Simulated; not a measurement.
# CoS4Cu2Sn, PBE: a self-consistent calculation at fixed positions

Program: an electronic-structure code (development build), plane waves with its own PAW datasets. The cell is a known structure type with other elements put in, at an estimated volume. It was generated, and needn't be a real material.

## Input

Lengths are in Å, energies in eV and positions fractional. Keys for the starting density, mixing and convergence are left out.

```yaml
crystal:
  lattice:
    - [0.0, 5.322845, 0.0]
    - [5.322845, 0.0, 0.0]
    - [2.661423, 2.661423, -5.262286]
  atoms:
    - { symbol: Co, position: [0.0, 0.0, 0.0] }
    - { symbol: S, position: [0.387, 0.387, 0.736] }
    - { symbol: S, position: [0.613, 0.123, 0.264] }
    - { symbol: S, position: [0.877, 0.877, 0.736] }
    - { symbol: S, position: [0.123, 0.613, 0.264] }
    - { symbol: Cu, position: [0.75, 0.25, 0.5] }
    - { symbol: Cu, position: [0.25, 0.75, 0.5] }
    - { symbol: Sn, position: [0.5, 0.5, 0.0] }
kpoints:
  mp_grid: { grid: [4, 4, 4], shift: [0.0, 0.0, 0.5] }
magnetization:
  spin_polarized: false
scf:
  occupations: { method: gaussian, width: 0.1025 }
  lower_state_search: "off"
hamiltonian:
  pseudopotentials: { kind: paw }
  xc: pbe
basis:
  ecutwfc: 420
```

## Result

- Free energy: -28009.8036 eV per cell, -3501.2254 eV per atom (its zero depends on the PAW datasets)
- Energy extrapolated to zero smearing: -28009.7732 eV per cell
- Valence electrons: 93
- k-points at the start of the run: 11
- Spin: not polarised

Electrons near each atom are the smooth valence density's integral over a sphere (radii in Å: Co 1.39, S 1.32, Cu 1.40, Sn 1.40). The spheres may overlap, only waves up to 11 Å⁻¹ are summed, and the values aren't ionic charges.

| Atom | Electrons |
|---|---|
| Co 1 | 16.51 |
| S 2 | 5.54 |
| S 3 | 5.54 |
| S 4 | 5.54 |
| S 5 | 5.54 |
| Cu 6 | 18.95 |
| Cu 7 | 18.95 |
| Sn 8 | 12.73 |

Long-wave Fourier components of the smooth valence density, as its integral over the cell times exp(-iG·r), in electrons:

| h k l | d, Å | Re | Im |
|---|---|---|---|
| 0 0 1 | 5.262 | -9.55 | 0.00 |
| 0 1 1 | 4.750 | 3.70 | 0.00 |
| 1 0 1 | 4.750 | 3.70 | 0.00 |
| 0 1 0 | 4.750 | 3.70 | 0.00 |
| 1 0 0 | 4.750 | 3.70 | 0.00 |
| 1 1 1 | 3.764 | -8.36 | 0.00 |
| 1 -1 0 | 3.764 | -8.36 | 0.00 |
| 1 1 2 | 3.061 | 50.3 | -10.8 |
| 1 -1 1 | 3.061 | 50.3 | 10.8 |
| 1 -1 -1 | 3.061 | 50.3 | -10.8 |
| 1 1 0 | 3.061 | 50.3 | 10.8 |
| 0 1 2 | 2.929 | 4.79 | 0.00 |
| 1 0 2 | 2.929 | 4.79 | 0.00 |
| 0 1 -1 | 2.929 | 4.79 | 0.00 |

This state isn't known to be the ground state.
